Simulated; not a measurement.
# Ag2Cd4Ga2S8, a composed functional: a self-consistent calculation at fixed positions

Program: an electronic-structure code (development build), plane waves with its own PAW datasets. The cell is strained, with displaced atoms. It was generated, and needn't be a real material.

## Input

Lengths are in Å, energies in eV and positions fractional. Keys for the starting density, mixing and convergence are left out.

```yaml
crystal:
  lattice:
    - [7.970314, -0.01204, 0.057481]
    - [-0.010265, 7.075016, -0.099583]
    - [0.046619, -0.094732, 6.579734]
  atoms:
    - { symbol: Ag, position: [0.983452, 0.346821, 0.521319] }
    - { symbol: Ag, position: [0.506469, 0.666305, 0.000975] }
    - { symbol: Cd, position: [0.247806, 0.826678, 0.51398] }
    - { symbol: Cd, position: [0.242547, 0.170392, 0.018203] }
    - { symbol: Cd, position: [0.751877, 0.813836, 0.504113] }
    - { symbol: Cd, position: [0.757701, 0.178661, 0.001865] }
    - { symbol: Ga, position: [0.502599, 0.326067, 0.519939] }
    - { symbol: Ga, position: [0.000811, 0.683271, 0.014912] }
    - { symbol: S, position: [0.279122, 0.165197, 0.399958] }
    - { symbol: S, position: [0.224696, 0.823737, 0.893338] }
    - { symbol: S, position: [0.739583, 0.150766, 0.408198] }
    - { symbol: S, position: [0.750156, 0.832327, 0.896305] }
    - { symbol: S, position: [0.997884, 0.67801, 0.362309] }
    - { symbol: S, position: [0.499339, 0.315425, 0.872767] }
    - { symbol: S, position: [0.51668, 0.642542, 0.396602] }
    - { symbol: S, position: [0.998496, 0.35287, 0.899199] }
kpoints:
  mp_grid: { grid: [3, 3, 3], shift: [0.0, 0.5, 0.5] }
magnetization:
  spin_polarized: false
scf:
  occupations: { method: fermi_dirac }
  lower_state_search: "off"
hamiltonian:
  pseudopotentials: { kind: paw }
  xc:
    exchange: { pbe: { weight: 1.0, kappa: 0.649, mu: 0.1511 } }
    correlation: { pbe: { weight: 1.0, beta: 0.0575 } }
basis:
  ecutwfc: 420
```

## Result

- Free energy: -62496.9422 eV per cell, -3906.0589 eV per atom (its zero depends on the PAW datasets)
- Energy extrapolated to zero smearing: -62496.9422 eV per cell
- Valence electrons: 192
- k-points at the start of the run: 14
- Spin: not polarised

Electrons near each atom are the smooth valence density's integral over a sphere (radii in Å: Ag 1.40, Cd 1.40, Ga 1.40, S 1.32). The spheres may overlap, only waves up to 11 Å⁻¹ are summed, and the values aren't ionic charges.

| Atom | Electrons |
|---|---|
| Ag 1 | 18.04 |
| Ag 2 | 18.08 |
| Cd 3 | 18.77 |
| Cd 4 | 18.78 |
| Cd 5 | 18.96 |
| Cd 6 | 18.83 |
| Ga 7 | 12.17 |
| Ga 8 | 12.21 |
| S 9 | 5.35 |
| S 10 | 5.41 |
| S 11 | 5.35 |
| S 12 | 5.39 |
| S 13 | 5.46 |
| S 14 | 5.40 |
| S 15 | 5.38 |
| S 16 | 5.41 |

Long-wave Fourier components of the smooth valence density, as the integral over the cell of the density times exp(-iG·r), in electrons:

| h k l | d, Å | Re | Im |
|---|---|---|---|
| 1 0 0 | 7.970 | 1.70 | 3.56 |
| 0 1 0 | 7.073 | 3.14 | 1.84 |
| 0 0 1 | 6.577 | 0.08 | 2.52 |
| 1 -1 0 | 5.297 | -0.25 | 2.70 |
| 1 1 0 | 5.283 | 0.38 | -8.93 |
| 1 0 1 | 5.109 | -7.22 | -2.10 |
| 1 0 -1 | 5.038 | -5.71 | -1.27 |
| 0 1 -1 | 4.886 | 0.38 | -10.9 |
| 0 1 1 | 4.750 | 3.44 | -13.7 |
| 1 -1 1 | 4.189 | 5.44 | 0.39 |
| 1 1 -1 | 4.143 | 5.07 | -4.01 |
| 1 1 1 | 4.095 | 7.22 | 1.69 |
| 1 -1 -1 | 4.065 | 8.92 | 6.61 |
| 2 0 0 | 3.985 | -12.2 | 0.50 |

This state isn't known to be the ground state.
